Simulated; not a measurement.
# N2Ti2I2, r2SCAN with spin-orbit coupling: a self-consistent calculation at fixed positions

Program: an electronic-structure code (development build), plane waves with its own PAW datasets. The cell is strained, with displaced atoms. It was generated, and needn't be a real material.

## Input

Lengths are in Å, energies in eV and positions fractional. Keys for the starting density, mixing and convergence are left out.

```yaml
crystal:
  lattice:
    - [3.772798, 0.024897, 0.047663]
    - [0.022206, 3.476761, -0.041621]
    - [0.108302, -0.106036, 9.320456]
  atoms:
    - { symbol: "N", position: [0.002298, 0.998599, 0.971119] }
    - { symbol: "N", position: [0.50833, 0.505764, 0.031872] }
    - { symbol: Ti, position: [0.002175, 0.511674, 0.079968], spin: 1, spin_axis: [0.01162, -0.01138, 0.99987] }
    - { symbol: Ti, position: [0.497802, 0.997357, 0.919219], spin: 1, spin_axis: [0.01162, -0.01138, 0.99987] }
    - { symbol: I, position: [0.01063, 0.996645, 0.315452] }
    - { symbol: I, position: [0.49792, 0.491949, 0.686858] }
kpoints:
  mp_grid: { grid: [5, 5, 2], shift: [0.0, 0.0, 0.5] }
magnetization:
  noncollinear: true
  spin_orbit: true
scf:
  occupations: { method: cold, width: 0.0303 }
hamiltonian:
  pseudopotentials: { kind: paw_fr }
  xc: r2scan
basis:
  ecutwfc: 500
```

## Result

- Free energy: -20816.7030 eV per cell, -3469.4505 eV per atom (its zero depends on the PAW datasets)
- Energy extrapolated to zero smearing: -20816.7030 eV per cell
- Valence electrons: 68
- k-points at the start of the run: 50
- Spin: spinor wavefunctions, with every site's spin moment under 0.01 μB

Electrons near each atom are the smooth valence density's integral over a sphere (radii in Å: N 1.02, Ti 1.40, I 1.40). The spheres may overlap, only waves up to 11 Å⁻¹ are summed, and the values aren't ionic charges.

| Atom | Electrons |
|---|---|
| N 1 | 5.11 |
| N 2 | 5.10 |
| Ti 3 | 11.68 |
| Ti 4 | 11.63 |
| I 5 | 15.17 |
| I 6 | 15.18 |

Long-wave Fourier components of the smooth valence density, as its integral over the cell times exp(-iG·r), in electrons:

| h k l | d, Å | Re | Im |
|---|---|---|---|
| 0 0 1 | 9.316 | 16.5 | 0.04 |
| 0 0 2 | 4.658 | -0.57 | 0.17 |
| 1 0 0 | 3.772 | -0.02 | -1.05 |
| 1 0 1 | 3.526 | -0.62 | -27.0 |
| 0 1 0 | 3.476 | 0.04 | 0.58 |
| 1 0 -1 | 3.467 | 0.40 | 27.3 |
| 0 1 -1 | 3.282 | -1.09 | 12.1 |
| 0 1 1 | 3.232 | 0.81 | -10.2 |
| 0 0 3 | 3.106 | 26.4 | -0.59 |
| 1 0 2 | 2.967 | 0.83 | 5.44 |
| 1 0 -2 | 2.897 | -0.14 | -4.19 |
| 0 1 -2 | 2.818 | 0.32 | -27.2 |
| 0 1 2 | 2.755 | 0.07 | 28.0 |
| 1 1 0 | 2.573 | 11.0 | 0.23 |

This state isn't known to be the ground state.
